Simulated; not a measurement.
# MnO3La, r2SCAN: a self-consistent calculation at fixed positions

Program: an electronic-structure code (development build), plane waves with its own PAW datasets. The cell is a known structure type with other elements put in, at an estimated volume. It was generated, and needn't be a real material.

## Input

Lengths are in Å, energies in eV and positions fractional. Keys for the starting density, mixing and convergence are left out.

```yaml
crystal:
  lattice:
    - [3.970684, 0.0, 0.0]
    - [0.0, 3.970684, 0.0]
    - [0.0, 0.0, 3.970684]
  atoms:
    - { symbol: Mn, position: [0.5, 0.5, 0.5] }
    - { symbol: O, position: [0.5, 0.5, 0.0] }
    - { symbol: O, position: [0.0, 0.5, 0.5] }
    - { symbol: O, position: [0.5, 0.0, 0.5] }
    - { symbol: La, position: [0.0, 0.0, 0.0] }
kpoints:
  mp_grid: { grid: [5, 5, 5], shift: [0.5, 0.5, 0.5] }
magnetization:
  spin_polarized: false
scf:
  occupations: { method: fermi_dirac }
  lower_state_search: "off"
hamiltonian:
  pseudopotentials: { kind: paw }
  xc: r2scan
basis:
  ecutwfc: 500
```

## Result

- Free energy: -11879.2307 eV per cell, -2375.8461 eV per atom (its zero depends on the PAW datasets)
- Energy extrapolated to zero smearing: -11879.1301 eV per cell
- Valence electrons: 44
- k-points at the start of the run: 10
- Spin: not polarised

Electrons near each atom are the smooth valence density's integral over a sphere (radii in Å: Mn 1.40, O 0.95, La 1.40). The spheres may overlap, only waves up to 11 Å⁻¹ are summed, and the values aren't ionic charges.

| Atom | Electrons |
|---|---|
| Mn 1 | 15.23 |
| O 2 | 5.69 |
| O 3 | 5.69 |
| O 4 | 5.69 |
| La 5 | 8.00 |

Long-wave Fourier components of the smooth valence density, as its integral over the cell times exp(-iG·r), in electrons:

| h k l | d, Å | Re | Im |
|---|---|---|---|
| 0 0 1 | 3.971 | -11.2 | 0.00 |
| 0 1 0 | 3.971 | -11.2 | 0.00 |
| 1 0 0 | 3.971 | -11.2 | 0.00 |
| 0 1 1 | 2.808 | 9.06 | 0.00 |
| 0 1 -1 | 2.808 | 9.06 | 0.00 |
| 1 0 1 | 2.808 | 9.06 | 0.00 |
| 1 0 -1 | 2.808 | 9.06 | 0.00 |
| 1 1 0 | 2.808 | 9.06 | 0.00 |
| 1 -1 0 | 2.808 | 9.06 | 0.00 |
| 1 1 1 | 2.292 | 4.52 | 0.00 |
| 1 1 -1 | 2.292 | 4.52 | 0.00 |
| 1 -1 1 | 2.292 | 4.52 | 0.00 |
| 1 -1 -1 | 2.292 | 4.52 | 0.00 |
| 0 0 2 | 1.985 | 17.7 | 0.00 |

This state isn't known to be the ground state.
